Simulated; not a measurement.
# F9Co3Cs3, PBE: a self-consistent calculation at fixed positions

Program: an electronic-structure code (development build), plane waves with its own PAW datasets. The cell is disordered. It was generated, and needn't be a real material.

## Input

Lengths are in Å, energies in eV and positions fractional. Keys for the starting density, mixing and convergence are left out.

```yaml
crystal:
  lattice:
    - [5.975462, -0.154147, 0.77271]
    - [0.713203, 6.492231, 0.513801]
    - [0.343059, -1.001941, 6.73293]
  atoms:
    - { symbol: F, position: [0.668301, 0.780776, 0.531699] }
    - { symbol: F, position: [0.3302, 0.144104, 0.92897] }
    - { symbol: F, position: [0.823821, 0.612883, 0.363669] }
    - { symbol: F, position: [0.03539, 0.258571, 0.050552] }
    - { symbol: F, position: [0.324557, 0.417669, 0.816628] }
    - { symbol: F, position: [0.462179, 0.948743, 0.447795] }
    - { symbol: Co, position: [0.237285, 0.579003, 0.583947] }
    - { symbol: Cs, position: [0.546914, 0.397781, 0.158495] }
    - { symbol: F, position: [0.887715, 0.611225, 0.679727] }
    - { symbol: F, position: [0.852814, 0.060881, 0.957087] }
    - { symbol: F, position: [0.064188, 0.474752, 0.36832] }
    - { symbol: Co, position: [0.699852, 0.792943, 0.92493] }
    - { symbol: Co, position: [0.382903, 0.878972, 0.741108] }
    - { symbol: Cs, position: [0.12994, 0.876398, 0.193136] }
    - { symbol: Cs, position: [0.748608, 0.218842, 0.61651] }
kpoints:
  mp_grid: { grid: [3, 3, 3], shift: [0.0, 0.0, 0.0] }
magnetization:
  spin_polarized: false
scf:
  occupations: { method: cold, width: 0.0159 }
  lower_state_search: "off"
hamiltonian:
  pseudopotentials: { kind: paw }
  xc: pbe
basis:
  ecutwfc: 420
```

## Result

- Free energy: -39649.7216 eV per cell, -2643.3148 eV per atom (its zero depends on the PAW datasets)
- Energy extrapolated to zero smearing: -39649.7216 eV per cell
- Valence electrons: 141
- k-points at the start of the run: 14
- Spin: not polarised

Electrons near each atom are the smooth valence density's integral over a sphere (radii in Å: F 0.96, Co 1.39, Cs 1.40). The spheres may overlap, only waves up to 11 Å⁻¹ are summed, and the values aren't ionic charges.

| Atom | Electrons |
|---|---|
| F 1 | 6.66 |
| F 2 | 6.63 |
| F 3 | 6.65 |
| F 4 | 6.59 |
| F 5 | 6.61 |
| F 6 | 6.66 |
| Co 7 | 16.21 |
| Cs 8 | 6.73 |
| F 9 | 6.65 |
| F 10 | 6.63 |
| F 11 | 6.66 |
| Co 12 | 16.11 |
| Co 13 | 16.37 |
| Cs 14 | 6.73 |
| Cs 15 | 6.73 |

Long-wave Fourier components of the smooth valence density, as its integral over the cell times exp(-iG·r), in electrons:

| h k l | d, Å | Re | Im |
|---|---|---|---|
| 0 0 1 | 6.682 | -2.33 | 27.1 |
| 0 1 0 | 6.502 | -2.50 | 25.7 |
| 1 0 0 | 5.895 | -8.16 | -3.64 |
| 1 0 1 | 4.899 | 8.34 | -7.87 |
| 0 1 -1 | 4.861 | 35.4 | -23.6 |
| 1 1 0 | 4.617 | -26.5 | -3.03 |
| 0 1 1 | 4.482 | 7.31 | -9.36 |
| 1 -1 0 | 4.154 | -8.31 | 18.0 |
| 1 0 -1 | 4.059 | -7.00 | 26.0 |
| 1 1 1 | 3.967 | 1.00 | -13.1 |
| 1 -1 1 | 3.860 | 18.0 | -6.87 |
| 1 1 -1 | 3.650 | 2.87 | 0.27 |
| 0 0 2 | 3.341 | 11.2 | 4.90 |
| 1 -1 -1 | 3.269 | 43.4 | 6.89 |

This state isn't known to be the ground state.
